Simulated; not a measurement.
# SnRb2Cd6, PBE: a self-consistent calculation at fixed positions

Program: an electronic-structure code (development build), plane waves with its own PAW datasets. The cell is a known structure type with other elements put in, then strained and with its atoms displaced. It was generated, and needn't be a real material.

## Input

Lengths are in Å, energies in eV and positions fractional. Keys for the starting density, mixing and convergence are left out.

```yaml
crystal:
  lattice:
    - [-0.094089, 5.056267, 4.888238]
    - [5.141335, -0.261646, 5.055795]
    - [4.994698, 5.077187, -0.115009]
  atoms:
    - { symbol: Sn, position: [0.001785, 0.019149, 0.964335] }
    - { symbol: Rb, position: [0.247175, 0.259068, 0.229149] }
    - { symbol: Rb, position: [0.764913, 0.748935, 0.747965] }
    - { symbol: Cd, position: [0.758203, 0.248187, 0.252628] }
    - { symbol: Cd, position: [0.22638, 0.755568, 0.244092] }
    - { symbol: Cd, position: [0.238834, 0.741177, 0.770714] }
    - { symbol: Cd, position: [0.744627, 0.2028, 0.782285] }
    - { symbol: Cd, position: [0.219699, 0.258293, 0.748272] }
    - { symbol: Cd, position: [0.775041, 0.742702, 0.244489] }
kpoints:
  mp_grid: { grid: [3, 3, 3], shift: [0.0, 0.0, 0.5] }
magnetization:
  spin_polarized: false
scf:
  occupations: { method: fermi_dirac, width: 0.0274 }
  lower_state_search: "off"
hamiltonian:
  pseudopotentials: { kind: paw }
  xc: pbe
basis:
  ecutwfc: 420
```

## Result

- Free energy: -62079.6945 eV per cell, -6897.7438 eV per atom (its zero depends on the PAW datasets)
- Energy extrapolated to zero smearing: -62079.6846 eV per cell
- Valence electrons: 152
- k-points at the start of the run: 14
- Spin: not polarised

Electrons near each atom are the smooth valence density's integral over a sphere (radii in Å: Sn 1.40, Rb 1.40, Cd 1.40). The spheres may overlap, only waves up to 11 Å⁻¹ are summed, and the values aren't ionic charges.

| Atom | Electrons |
|---|---|
| Sn 1 | 13.07 |
| Rb 2 | 7.50 |
| Rb 3 | 7.50 |
| Cd 4 | 18.71 |
| Cd 5 | 18.73 |
| Cd 6 | 18.81 |
| Cd 7 | 18.91 |
| Cd 8 | 18.89 |
| Cd 9 | 18.75 |

Long-wave Fourier components of the smooth valence density, as its integral over the cell times exp(-iG·r), in electrons:

| h k l | d, Å | Re | Im |
|---|---|---|---|
| 0 1 0 | 6.122 | 14.7 | -0.66 |
| 0 0 1 | 5.897 | 19.0 | 2.17 |
| 1 0 0 | 5.861 | 22.9 | 0.14 |
| 1 1 1 | 5.723 | 13.9 | 1.29 |
| 1 0 1 | 5.187 | 32.5 | 0.80 |
| 0 1 1 | 5.111 | 32.4 | 4.24 |
| 1 1 0 | 5.024 | 31.5 | 7.82 |
| 1 -1 0 | 3.728 | -10.4 | 3.44 |
| 0 1 -1 | 3.712 | -9.37 | -6.46 |
| 1 2 1 | 3.598 | -11.6 | 6.40 |
| 1 0 -1 | 3.568 | -10.3 | -0.41 |
| 1 1 2 | 3.559 | -10.7 | 6.90 |
| 2 1 1 | 3.514 | -8.43 | -8.39 |
| 1 -1 1 | 3.208 | -6.27 | 3.88 |

This state isn't known to be the ground state.
